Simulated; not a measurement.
# Ba6Sb8Cd4, revPBE: a self-consistent calculation at fixed positions

Program: an electronic-structure code (development build), plane waves with its own PAW datasets. The cell is a crystal's, with a point defect. It was generated, and needn't be a real material.

## Input

Lengths are in Å, energies in eV and positions fractional. Keys for the starting density, mixing and convergence are left out.

```yaml
crystal:
  lattice:
    - [-0.094331, 9.816122, -0.064566]
    - [9.055986, -2.54044, 0.061543]
    - [2.906148, 0.01903, -7.022732]
  atoms:
    - { symbol: Ba, position: [0.056021, 0.257114, 0.416561] }
    - { symbol: Ba, position: [0.557454, 0.278153, 0.367261] }
    - { symbol: Sb, position: [0.45991, 0.736428, 0.557844] }
    - { symbol: Ba, position: [0.892031, 0.718122, 0.597519] }
    - { symbol: Ba, position: [0.023438, 0.005247, 0.032858] }
    - { symbol: Ba, position: [0.487786, 0.966765, 0.036792] }
    - { symbol: Cd, position: [0.150722, 0.660865, 0.954747] }
    - { symbol: Cd, position: [0.678583, 0.650701, 0.992687] }
    - { symbol: Cd, position: [0.329708, 0.365358, 0.993534] }
    - { symbol: Cd, position: [0.817493, 0.325769, 0.033112] }
    - { symbol: Sb, position: [0.08941, 0.415218, 0.811136] }
    - { symbol: Sb, position: [0.607407, 0.430858, 0.78562] }
    - { symbol: Sb, position: [0.382135, 0.614332, 0.168737] }
    - { symbol: Sb, position: [0.891237, 0.603123, 0.160877] }
    - { symbol: Ba, position: [0.267651, 0.981584, 0.667984] }
    - { symbol: Sb, position: [0.731794, 0.00397, 0.680251] }
    - { symbol: Sb, position: [0.27176, 0.999793, 0.302216] }
    - { symbol: Sb, position: [0.737808, 0.001656, 0.314337] }
kpoints:
  mp_grid: { grid: [2, 2, 3], shift: [0.5, 0.5, 0.5] }
magnetization:
  spin_polarized: false
scf:
  occupations: { method: fermi_dirac }
  lower_state_search: "off"
hamiltonian:
  pseudopotentials: { kind: paw }
  xc: revpbe
basis:
  ecutwfc: 420
```

## Result

- Free energy: -120709.9619 eV per cell, -6706.1090 eV per atom (its zero depends on the PAW datasets)
- Energy extrapolated to zero smearing: -120709.7998 eV per cell
- Valence electrons: 260
- k-points at the start of the run: 6
- Spin: not polarised

Electrons near each atom are the smooth valence density's integral over a sphere (radii in Å: Ba 1.40, Sb 1.40, Cd 1.40). The spheres may overlap, only waves up to 11 Å⁻¹ are summed, and the values aren't ionic charges.

| Atom | Electrons |
|---|---|
| Ba 1 | 7.36 |
| Ba 2 | 7.39 |
| Sb 3 | 12.87 |
| Ba 4 | 7.40 |
| Ba 5 | 7.42 |
| Ba 6 | 7.50 |
| Cd 7 | 18.86 |
| Cd 8 | 18.82 |
| Cd 9 | 18.70 |
| Cd 10 | 18.77 |
| Sb 11 | 13.14 |
| Sb 12 | 13.12 |
| Sb 13 | 13.14 |
| Sb 14 | 13.25 |
| Ba 15 | 7.60 |
| Sb 16 | 13.11 |
| Sb 17 | 13.35 |
| Sb 18 | 13.19 |

Long-wave Fourier components of the smooth valence density, as its integral over the cell times exp(-iG·r), in electrons:

| h k l | d, Å | Re | Im |
|---|---|---|---|
| 1 0 0 | 9.360 | -9.47 | 8.51 |
| 0 1 0 | 8.362 | -26.2 | 12.4 |
| 1 -1 0 | 7.451 | -6.99 | 10.6 |
| 0 0 1 | 7.037 | 59.3 | -4.63 |
| 0 1 1 | 6.796 | -58.8 | -17.1 |
| 1 0 1 | 5.974 | 9.24 | -0.90 |
| 1 -1 -1 | 5.877 | 6.51 | -12.7 |
| 1 1 0 | 5.470 | -0.79 | -4.60 |
| 1 0 -1 | 5.330 | 12.7 | -4.63 |
| 1 1 1 | 5.186 | -6.43 | 3.40 |
| 2 -1 0 | 4.738 | -21.2 | -4.21 |
| 2 0 0 | 4.680 | -32.6 | 1.85 |
| 0 1 -1 | 4.596 | -54.8 | 13.4 |
| 1 -1 1 | 4.590 | -7.47 | -7.80 |

This state isn't known to be the ground state.
